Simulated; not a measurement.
# Tb2Mn2Si2, PBE: a self-consistent calculation at fixed positions

Program: an electronic-structure code (development build), plane waves with its own PAW datasets. The cell matches entry 1540847 of the Crystallography Open Database, at 1.014 times its volume per atom.

## Input

Lengths are in Å, energies in eV and positions fractional. Keys for the starting density, mixing and convergence are left out.

```yaml
crystal:
  lattice:
    - [4.025428, 0.0, 0.0]
    - [0.0, 4.025428, 0.0]
    - [0.0, 0.0, 7.1648]
  atoms:
    - { symbol: Tb, position: [0.0, 0.5, 0.666] }
    - { symbol: Tb, position: [0.5, 0.0, 0.334] }
    - { symbol: Mn, position: [0.0, 0.0, 0.0] }
    - { symbol: Mn, position: [0.5, 0.5, 0.0] }
    - { symbol: Si, position: [0.0, 0.5, 0.216] }
    - { symbol: Si, position: [0.5, 0.0, 0.784] }
kpoints:
  mp_grid: { grid: [5, 5, 3], shift: [0.5, 0.5, 0.0] }
magnetization:
  spin_polarized: false
scf:
  occupations: { method: fermi_dirac }
  lower_state_search: "off"
hamiltonian:
  pseudopotentials: { kind: paw }
  xc: pbe
basis:
  ecutwfc: 420
```

## Result

- Free energy: -28948.7926 eV per cell, -4824.7988 eV per atom (its zero depends on the PAW datasets)
- Energy extrapolated to zero smearing: -28947.8918 eV per cell
- Valence electrons: 76
- k-points at the start of the run: 12
- Spin: not polarised

Electrons near each atom are the smooth valence density's integral over a sphere (radii in Å: Tb 1.40, Mn 1.40, Si 1.40). The spheres may overlap, only waves up to 11 Å⁻¹ are summed, and the values aren't ionic charges.

| Atom | Electrons |
|---|---|
| Tb 1 | 16.90 |
| Tb 2 | 16.90 |
| Mn 3 | 14.51 |
| Mn 4 | 14.51 |
| Si 5 | 3.47 |
| Si 6 | 3.47 |

Long-wave Fourier components of the smooth valence density, as its integral over the cell times exp(-iG·r), in electrons:

| h k l | d, Å | Re | Im |
|---|---|---|---|
| 0 0 1 | 7.165 | 12.2 | 0.00 |
| 0 0 2 | 3.582 | 6.78 | 0.00 |
| 0 1 1 | 3.510 | 0.00 | -19.3 |
| 0 1 -1 | 3.510 | 0.00 | 19.3 |
| 1 0 1 | 3.510 | 0.00 | 19.3 |
| 1 0 -1 | 3.510 | 0.00 | -19.3 |
| 1 1 0 | 2.846 | -4.07 | 0.00 |
| 1 -1 0 | 2.846 | -4.07 | 0.00 |
| 0 1 2 | 2.676 | 0.00 | 19.0 |
| 0 1 -2 | 2.676 | 0.00 | -19.0 |
| 1 0 2 | 2.676 | 0.00 | -19.0 |
| 1 0 -2 | 2.676 | 0.00 | 19.0 |
| 1 1 1 | 2.645 | 29.4 | 0.00 |
| 1 1 -1 | 2.645 | 29.4 | 0.00 |

This state isn't known to be the ground state.
